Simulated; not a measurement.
# LaGaHSi, r2SCAN: a self-consistent calculation at fixed positions

Program: an electronic-structure code (development build), plane waves with its own PAW datasets. The cell is a known structure type with other elements put in, at an estimated volume, with no exact symmetry. It was generated, and needn't be a real material.

## Input

Lengths are in Å, energies in eV and positions fractional. Keys for the starting density, mixing and convergence are left out.

```yaml
crystal:
  lattice:
    - [2.11114892, 3.5504403, 0.0334706]
    - [-2.04562452, 3.51260915, 0.00310342]
    - [0.03627287, 0.02522245, 4.86994349]
  atoms:
    - { symbol: La, position: [0.992923, 0.00587, 0.998483] }
    - { symbol: Ga, position: [0.656855, 0.660067, 0.528129] }
    - { symbol: H, position: [0.669199, 0.678496, 0.905307] }
    - { symbol: Si, position: [0.341468, 0.313942, 0.425228] }
kpoints:
  mp_grid: { grid: [5, 5, 4], shift: [0.5, 0.0, 0.0] }
magnetization:
  spin_polarized: false
scf:
  occupations: { method: fermi_dirac }
  lower_state_search: "off"
hamiltonian:
  pseudopotentials: { kind: paw }
  xc: r2scan
basis:
  ecutwfc: 500
```

## Result

- Free energy: -10712.1571 eV per cell, -2678.0393 eV per atom (its zero depends on the PAW datasets)
- Energy extrapolated to zero smearing: -10712.1303 eV per cell
- Valence electrons: 29
- k-points at the start of the run: 51
- Spin: not polarised

Electrons near each atom are the smooth valence density's integral over a sphere (radii in Å: La 1.40, Ga 1.40, H 0.66, Si 1.40). The spheres may overlap, only waves up to 11 Å⁻¹ are summed, and the values aren't ionic charges.

| Atom | Electrons |
|---|---|
| La 1 | 8.21 |
| Ga 2 | 12.34 |
| H 3 | 0.68 |
| Si 4 | 3.44 |

Long-wave Fourier components of the smooth valence density, as its integral over the cell times exp(-iG·r), in electrons:

| h k l | d, Å | Re | Im |
|---|---|---|---|
| 0 0 1 | 4.869 | -5.30 | 1.31 |
| 1 0 0 | 3.611 | -1.63 | 7.81 |
| 0 1 0 | 3.554 | -1.19 | 7.34 |
| 1 1 0 | 3.531 | -0.35 | -8.25 |
| 1 0 1 | 2.925 | 6.84 | -6.68 |
| 0 1 -1 | 2.881 | 10.5 | -5.46 |
| 1 0 -1 | 2.876 | 10.7 | -5.17 |
| 1 1 1 | 2.872 | 9.45 | 6.30 |
| 0 1 1 | 2.860 | 6.30 | -7.00 |
| 1 1 -1 | 2.845 | 5.17 | 7.38 |
| 0 0 2 | 2.435 | 10.6 | -1.89 |
| 1 -1 0 | 2.078 | 9.30 | 0.28 |
| 2 1 0 | 2.064 | 9.12 | 1.18 |
| 1 0 2 | 2.036 | -0.57 | 6.89 |

This state isn't known to be the ground state.
